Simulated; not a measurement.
# Ge2Mg4, a composed functional: a self-consistent calculation at fixed positions

Program: an electronic-structure code (development build), plane waves with its own PAW datasets. The cell is strained, with displaced atoms. It was generated, and needn't be a real material.

## Input

Lengths are in Å, energies in eV and positions fractional. Keys for the starting density, mixing and convergence are left out.

```yaml
crystal:
  lattice:
    - [-3.204023, 6.139435, 3.108834]
    - [3.146227, -0.020527, 3.092093]
    - [3.182962, 3.087818, -0.057262]
  atoms:
    - { symbol: Ge, position: [0.00577, 0.043539, 0.014557] }
    - { symbol: Ge, position: [0.507997, 0.579734, 0.945396] }
    - { symbol: Mg, position: [0.103312, 0.369025, 0.314117] }
    - { symbol: Mg, position: [0.61297, 0.821615, 0.302831] }
    - { symbol: Mg, position: [0.370914, 0.156121, 0.719055] }
    - { symbol: Mg, position: [0.928086, 0.709143, 0.680855] }
kpoints:
  mp_grid: { grid: [3, 5, 5], shift: [0.0, 0.0, 0.0] }
magnetization:
  spin_polarized: false
scf:
  occupations: { method: fermi_dirac }
  lower_state_search: "off"
hamiltonian:
  pseudopotentials: { kind: paw }
  xc: { exchange: r2scan, correlation: pbe }
basis:
  ecutwfc: 500
```

## Result

- Free energy: -16311.3402 eV per cell, -2718.5567 eV per atom (its zero depends on the PAW datasets)
- Energy extrapolated to zero smearing: -16311.3337 eV per cell
- Valence electrons: 68
- k-points at the start of the run: 38
- Spin: not polarised

Electrons near each atom are the smooth valence density's integral over a sphere (radii in Å: Ge 1.40, Mg 1.40). The spheres may overlap, only waves up to 11 Å⁻¹ are summed, and the values aren't ionic charges.

| Atom | Electrons |
|---|---|
| Ge 1 | 13.36 |
| Ge 2 | 13.24 |
| Mg 3 | 9.07 |
| Mg 4 | 9.05 |
| Mg 5 | 9.00 |
| Mg 6 | 9.08 |

Long-wave Fourier components of the smooth valence density, as its integral over the cell times exp(-iG·r), in electrons:

| h k l | d, Å | Re | Im |
|---|---|---|---|
| 1 0 0 | 7.229 | 2.21 | -2.03 |
| 0 1 1 | 3.792 | 1.27 | -0.04 |
| 0 1 0 | 3.764 | 1.41 | 4.67 |
| 1 0 1 | 3.759 | 0.88 | -3.83 |
| 0 0 1 | 3.659 | 10.9 | 2.89 |
| 2 0 0 | 3.615 | 29.1 | -3.15 |
| 1 -1 0 | 3.604 | 24.6 | 7.31 |
| 1 1 1 | 3.571 | 18.6 | -6.01 |
| 1 -1 -1 | 3.179 | -8.22 | 1.89 |
| 1 1 0 | 3.124 | -7.37 | -5.78 |
| 2 0 1 | 3.084 | -8.61 | 2.90 |
| 1 0 -1 | 2.926 | -4.02 | 3.25 |
| 2 -1 0 | 2.867 | -3.24 | -1.82 |
| 2 1 1 | 2.823 | -4.22 | -5.05 |

This state isn't known to be the ground state.
